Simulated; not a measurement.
# Pd2Co2F4, revPBE: a self-consistent calculation at fixed positions

Program: an electronic-structure code (development build), plane waves with its own PAW datasets. The cell is disordered. It was generated, and needn't be a real material.

## Input

Lengths are in Å, energies in eV and positions fractional. Keys for the starting density, mixing and convergence are left out.

```yaml
crystal:
  lattice:
    - [4.375714, 0.285788, 0.232342]
    - [-0.069717, 4.836514, -0.229116]
    - [1.043823, -0.607589, 4.7691]
  atoms:
    - { symbol: Pd, position: [0.264534, 0.621188, 0.824836] }
    - { symbol: Pd, position: [0.457625, 0.819779, 0.312337] }
    - { symbol: Co, position: [0.772135, 0.271761, 0.47074] }
    - { symbol: Co, position: [0.715637, 0.210932, 0.972885] }
    - { symbol: F, position: [0.802011, 0.743592, 0.700463] }
    - { symbol: F, position: [0.94012, 0.605778, 0.251435] }
    - { symbol: F, position: [0.22037, 0.07237, 0.76159] }
    - { symbol: F, position: [0.261684, 0.266081, 0.475472] }
kpoints:
  mp_grid: { grid: [4, 4, 4], shift: [0.5, 0.5, 0.0] }
magnetization:
  spin_polarized: false
scf:
  occupations: { method: fermi_dirac }
  lower_state_search: "off"
hamiltonian:
  pseudopotentials: { kind: paw }
  xc: revpbe
basis:
  ecutwfc: 420
```

## Result

- Free energy: -27443.3379 eV per cell, -3430.4172 eV per atom (its zero depends on the PAW datasets)
- Energy extrapolated to zero smearing: -27443.0047 eV per cell
- Valence electrons: 98
- k-points at the start of the run: 32
- Spin: not polarised

Electrons near each atom are the smooth valence density's integral over a sphere (radii in Å: Pd 1.40, Co 1.39, F 0.96). The spheres may overlap, only waves up to 11 Å⁻¹ are summed, and the values aren't ionic charges.

| Atom | Electrons |
|---|---|
| Pd 1 | 17.05 |
| Pd 2 | 17.03 |
| Co 3 | 16.22 |
| Co 4 | 16.03 |
| F 5 | 6.63 |
| F 6 | 6.66 |
| F 7 | 6.68 |
| F 8 | 6.71 |

Long-wave Fourier components of the smooth valence density, as its integral over the cell times exp(-iG·r), in electrons:

| h k l | d, Å | Re | Im |
|---|---|---|---|
| 0 1 0 | 4.748 | -3.06 | -3.98 |
| 0 0 1 | 4.670 | -6.61 | 4.35 |
| 1 0 0 | 4.226 | -7.78 | 6.23 |
| 0 1 -1 | 3.701 | -2.71 | 6.67 |
| 1 0 1 | 3.658 | 9.87 | 6.16 |
| 1 1 0 | 3.320 | 13.7 | -3.04 |
| 0 1 1 | 3.051 | 2.08 | 0.94 |
| 1 -1 0 | 3.015 | -28.9 | 7.65 |
| 1 -1 1 | 2.995 | -5.38 | 12.0 |
| 1 1 1 | 2.809 | -2.44 | 22.7 |
| 1 0 -1 | 2.785 | -9.47 | -6.67 |
| 1 1 -1 | 2.613 | 21.5 | 5.40 |
| 0 2 0 | 2.374 | -31.0 | -12.0 |
| 0 0 2 | 2.335 | -0.26 | 20.8 |

This state isn't known to be the ground state.
